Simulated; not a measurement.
# PbVO3, a composed functional: a self-consistent calculation at fixed positions

Program: an electronic-structure code (development build), plane waves with its own PAW datasets. The cell matches entry 4004043 of the Crystallography Open Database, at 0.985 times its volume per atom.

## Input

Lengths are in Å, energies in eV and positions fractional. Keys for the starting density, mixing and convergence are left out.

```yaml
crystal:
  lattice:
    - [3.787539, 0.0, 0.0]
    - [0.0, 3.787539, 0.0]
    - [0.0, 0.0, 4.673915]
  atoms:
    - { symbol: Pb, position: [0.0, 0.0, 0.0], spin: 0.0 }
    - { symbol: V, position: [0.5, 0.5, 0.5674], spin: 2.0 }
    - { symbol: O, position: [0.5, 0.5, 0.2102], spin: 0.0 }
    - { symbol: O, position: [0.5, 0.0, 0.6915], spin: 0.0 }
    - { symbol: O, position: [0.0, 0.5, 0.6915], spin: 0.0 }
kpoints:
  mp_grid: { grid: [3, 3, 2], shift: [0, 0, 0] }
magnetization:
  spin_polarized: true
scf:
  occupations: { method: gaussian, width: 0.0398 }
hamiltonian:
  pseudopotentials: { kind: paw }
  xc:
    exchange: pbe
    correlation: pbe
    exx: { coeff: 0.106, omega: 0.213 }
basis:
  ecutwfc: 420
```

## Result

The hybrid ran on the mesh above. Its free energy and density were then corrected to a 5×5×4 mesh, by adding the change that a PBE run showed between the two meshes.

- Free energy: -16523.8304 eV per cell, -3304.7661 eV per atom (its zero depends on the PAW datasets)
- Valence electrons: 45
- k-points at the start of the run: 6
- Spin: collinear
- Total spin moment of the cell: about 1.0 μB

Electrons near each atom are the smooth valence density's integral over a sphere (radii in Å: Pb 1.40, V 1.40, O 0.95). The spheres may overlap, only waves up to 11 Å⁻¹ are summed, and the values aren't ionic charges. The spin moments are the program's own, from other spheres that don't overlap.

| Atom | Electrons | Spin moment, μB |
|---|---|---|
| Pb 1 | 11.93 | 0.00 |
| V 2 | 13.41 | 0.71 |
| O 3 | 5.70 | -0.07 |
| O 4 | 5.73 | 0.01 |
| O 5 | 5.73 | 0.01 |

Long-wave Fourier components of the smooth valence density, as its integral over the cell times exp(-iG·r), in electrons:

| h k l | d, Å | Re | Im |
|---|---|---|---|
| 0 0 1 | 4.674 | -1.69 | 9.06 |
| 0 1 0 | 3.788 | -5.26 | 0.00 |
| 1 0 0 | 3.788 | -5.26 | 0.00 |
| 0 1 1 | 2.943 | 13.6 | 0.95 |
| 0 1 -1 | 2.943 | 13.6 | -0.95 |
| 1 0 1 | 2.943 | 13.6 | 0.95 |
| 1 0 -1 | 2.943 | 13.6 | -0.95 |
| 1 1 0 | 2.678 | 9.90 | 0.00 |
| 1 -1 0 | 2.678 | 9.90 | 0.00 |
| 0 0 2 | 2.337 | 1.31 | -11.8 |
| 1 1 1 | 2.324 | 2.91 | -7.69 |
| 1 1 -1 | 2.324 | 2.91 | 7.69 |
| 1 -1 1 | 2.324 | 2.91 | -7.69 |
| 1 -1 -1 | 2.324 | 2.91 | 7.69 |

This state isn't known to be the ground state.
